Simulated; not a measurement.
# Ag2Cd4Ga2S8Cu8Nd8Mg4, a composed functional: a self-consistent calculation at fixed positions

Program: an electronic-structure code (development build), plane waves with its own PAW datasets. The cell is a stack of two films. It was generated, and needn't be a real material.

## Input

Lengths are in Å, energies in eV and positions fractional. Keys for the starting density, mixing and convergence are left out.

```yaml
crystal:
  lattice:
    - [7.396908, -0.089375, -0.057653]
    - [-0.098932, 7.695069, 0.043846]
    - [-0.121195, 0.083267, 15.501925]
  atoms:
    - { symbol: Ag, position: [0.723592, 0.729166, 0.363107] }
    - { symbol: Ag, position: [0.247431, 0.233533, 0.075377] }
    - { symbol: Cd, position: [0.717109, 0.980587, 0.139542] }
    - { symbol: Cd, position: [0.226559, 0.951008, 0.284585] }
    - { symbol: Cd, position: [0.72981, 0.479373, 0.129372] }
    - { symbol: Cd, position: [0.214159, 0.465865, 0.285353] }
    - { symbol: Ga, position: [0.734856, 0.238371, 0.354237] }
    - { symbol: Ga, position: [0.253308, 0.736933, 0.079883] }
    - { symbol: S, position: [0.588332, 0.970152, 0.292914] }
    - { symbol: S, position: [0.125895, 0.000464, 0.133097] }
    - { symbol: S, position: [0.659091, 0.458112, 0.296088] }
    - { symbol: S, position: [0.073189, 0.514933, 0.13579] }
    - { symbol: S, position: [0.58455, 0.742067, 0.066029] }
    - { symbol: S, position: [0.099492, 0.270872, 0.340677] }
    - { symbol: S, position: [0.630203, 0.233063, 0.052575] }
    - { symbol: S, position: [0.130634, 0.735739, 0.362411] }
    - { symbol: Cu, position: [0.614025, 0.675288, 0.644987] }
    - { symbol: Cu, position: [0.635853, 0.649478, 0.924302] }
    - { symbol: Cu, position: [0.395834, 0.172741, 0.656208] }
    - { symbol: Cu, position: [0.393001, 0.156636, 0.936946] }
    - { symbol: Cu, position: [0.899819, 0.894379, 0.658949] }
    - { symbol: Cu, position: [0.922003, 0.909817, 0.915012] }
    - { symbol: Cu, position: [0.129986, 0.421964, 0.646745] }
    - { symbol: Cu, position: [0.161651, 0.405204, 0.910365] }
    - { symbol: Nd, position: [0.429785, 0.441585, 0.516514] }
    - { symbol: Nd, position: [0.442139, 0.451044, 0.787629] }
    - { symbol: Nd, position: [0.588444, 0.935896, 0.519027] }
    - { symbol: Nd, position: [0.592774, 0.952423, 0.77522] }
    - { symbol: Nd, position: [0.088198, 0.079892, 0.52353] }
    - { symbol: Nd, position: [0.079301, 0.116599, 0.795671] }
    - { symbol: Nd, position: [0.918399, 0.613427, 0.508892] }
    - { symbol: Nd, position: [0.907593, 0.622583, 0.803268] }
    - { symbol: Mg, position: [0.300869, 0.798751, 0.659999] }
    - { symbol: Mg, position: [0.280044, 0.80341, 0.924149] }
    - { symbol: Mg, position: [0.763166, 0.266552, 0.649161] }
    - { symbol: Mg, position: [0.768314, 0.284057, 0.931243] }
kpoints:
  mp_grid: { grid: [3, 3, 2], shift: [0.0, 0.5, 0.0] }
magnetization:
  spin_polarized: false
scf:
  occupations: { method: fermi_dirac }
  lower_state_search: "off"
hamiltonian:
  pseudopotentials: { kind: paw }
  xc: { exchange: b88, correlation: lda }
basis:
  ecutwfc: 420
```

## Result

- Free energy: -184148.9539 eV per cell, -5115.2487 eV per atom (its zero depends on the PAW datasets)
- Energy extrapolated to zero smearing: -184146.8976 eV per cell
- Valence electrons: 496
- k-points at the start of the run: 10
- Spin: not polarised

Electrons near each atom are the smooth valence density's integral over a sphere (radii in Å: Ag 1.40, Cd 1.40, Ga 1.40, S 1.32, Cu 1.40, Nd 1.40, Mg 1.40). The spheres may overlap, only waves up to 11 Å⁻¹ are summed, and the values aren't ionic charges.

| Atom | Electrons |
|---|---|
| Ag 1 | 18.26 |
| Ag 2 | 18.22 |
| Cd 3 | 18.80 |
| Cd 4 | 18.97 |
| Cd 5 | 18.85 |
| Cd 6 | 19.33 |
| Ga 7 | 12.29 |
| Ga 8 | 12.11 |
| S 9 | 5.42 |
| S 10 | 5.54 |
| S 11 | 5.64 |
| S 12 | 5.41 |
| S 13 | 5.50 |
| S 14 | 6.03 |
| S 15 | 5.60 |
| S 16 | 5.58 |
| Cu 17 | 18.59 |
| Cu 18 | 18.51 |
| Cu 19 | 18.52 |
| Cu 20 | 18.45 |
| Cu 21 | 18.53 |
| Cu 22 | 18.39 |
| Cu 23 | 18.38 |
| Cu 24 | 18.41 |
| Nd 25 | 11.54 |
| Nd 26 | 11.56 |
| Nd 27 | 11.59 |
| Nd 28 | 11.58 |
| Nd 29 | 11.53 |
| Nd 30 | 11.58 |
| Nd 31 | 11.59 |
| Nd 32 | 11.56 |
| Mg 33 | 9.02 |
| Mg 34 | 8.97 |
| Mg 35 | 8.91 |
| Mg 36 | 9.12 |

Long-wave Fourier components of the smooth valence density, as its integral over the cell times exp(-iG·r), in electrons:

| h k l | d, Å | Re | Im |
|---|---|---|---|
| 0 0 1 | 15.500 | 22.8 | 39.4 |
| 0 0 2 | 7.750 | -6.77 | -16.4 |
| 0 1 0 | 7.693 | 1.02 | 5.56 |
| 1 0 0 | 7.394 | -7.78 | -1.06 |
| 0 1 1 | 6.921 | 2.80 | -11.3 |
| 0 1 -1 | 6.862 | 1.72 | -18.5 |
| 1 0 -1 | 6.714 | -6.05 | -8.80 |
| 1 0 1 | 6.634 | -4.47 | -15.7 |
| 0 1 2 | 5.489 | -11.4 | -12.2 |
| 0 1 -2 | 5.431 | 5.92 | 2.13 |
| 1 -1 0 | 5.398 | 57.7 | 2.97 |
| 1 0 -2 | 5.392 | -9.98 | -9.42 |
| 1 0 2 | 5.309 | -9.17 | 19.1 |
| 1 1 0 | 5.266 | -56.4 | 5.74 |

This state isn't known to be the ground state.
